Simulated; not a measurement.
# Si2S2Pr2, PBE: a self-consistent calculation at fixed positions

Program: an electronic-structure code (development build), plane waves with its own PAW datasets. The cell is a known structure type with other elements put in, at an estimated volume. It was generated, and needn't be a real material.

## Input

Lengths are in Å, energies in eV and positions fractional. Keys for the starting density, mixing and convergence are left out.

```yaml
crystal:
  lattice:
    - [3.74939962, 0.0, 0.0]
    - [0.0, 3.74939962, 0.0]
    - [0.0, 0.0, 8.5213615]
  atoms:
    - { symbol: Si, position: [0.0, 0.0, 0.0] }
    - { symbol: Si, position: [0.5, 0.5, 0.0] }
    - { symbol: S, position: [0.0, 0.5, 0.615] }
    - { symbol: S, position: [0.5, 0.0, 0.385] }
    - { symbol: Pr, position: [0.0, 0.5, 0.269], spin: 2, spin_axis: [1.0, 0.0, 0.0] }
    - { symbol: Pr, position: [0.5, 0.0, 0.731], spin: 2, spin_axis: [-0.5, 0.86602, 0.0] }
kpoints:
  mp_grid: { grid: [5, 5, 2], shift: [0.5, 0.5, 0.0] }
magnetization:
  noncollinear: true
  spin_orbit: false
scf:
  occupations: { method: fermi_dirac, width: 0.011 }
hamiltonian:
  pseudopotentials: { kind: paw }
  xc: pbe
basis:
  ecutwfc: 420
```

## Result

- Free energy: -16951.5104 eV per cell, -2825.2517 eV per atom (its zero depends on the PAW datasets)
- Energy extrapolated to zero smearing: -16951.5080 eV per cell
- Valence electrons: 46
- k-points at the start of the run: 12
- Spin: spinor wavefunctions
- Total spin moment of the cell: about (0.0, 0.0, 0.0) μB

Electrons near each atom are the smooth valence density's integral over a sphere (radii in Å: Si 1.40, S 1.32, Pr 1.40). The spheres may overlap, only waves up to 11 Å⁻¹ are summed, and the values aren't ionic charges. The spin moments are the program's own, under a smooth weight round each atom that overlaps its neighbours', so an atom can show some of a neighbour's spin and they needn't add up to the total.

| Atom | Electrons | Spin moment (x, y, z), μB |
|---|---|---|
| Si 1 | 3.35 | 0.00, 0.00, 0.00 |
| Si 2 | 3.35 | 0.00, 0.00, 0.00 |
| S 3 | 5.39 | 0.03, -0.02, 0.00 |
| S 4 | 5.39 | -0.03, 0.02, 0.00 |
| Pr 5 | 10.51 | 1.37, -0.79, 0.00 |
| Pr 6 | 10.51 | -1.37, 0.80, 0.00 |

Long-wave Fourier components of the smooth valence density, as its integral over the cell times exp(-iG·r), in electrons:

| h k l | d, Å | Re | Im |
|---|---|---|---|
| 0 0 1 | 8.521 | -4.01 | 0.00 |
| 0 0 2 | 4.261 | -10.8 | 0.00 |
| 0 1 1 | 3.432 | 0.00 | 8.87 |
| 0 1 -1 | 3.432 | 0.00 | -8.87 |
| 1 0 1 | 3.432 | 0.00 | -8.87 |
| 1 0 -1 | 3.432 | 0.00 | 8.87 |
| 0 0 3 | 2.841 | 7.83 | 0.00 |
| 0 1 2 | 2.815 | 0.00 | 2.36 |
| 0 1 -2 | 2.815 | 0.00 | -2.36 |
| 1 0 2 | 2.815 | 0.00 | -2.36 |
| 1 0 -2 | 2.815 | 0.00 | 2.36 |
| 1 1 0 | 2.651 | -11.8 | 0.00 |
| 1 -1 0 | 2.651 | -11.8 | 0.00 |
| 1 1 1 | 2.531 | 4.92 | 0.00 |

This state isn't known to be the ground state. An open f shell has many self-consistent states, and a run often ends in a higher one.
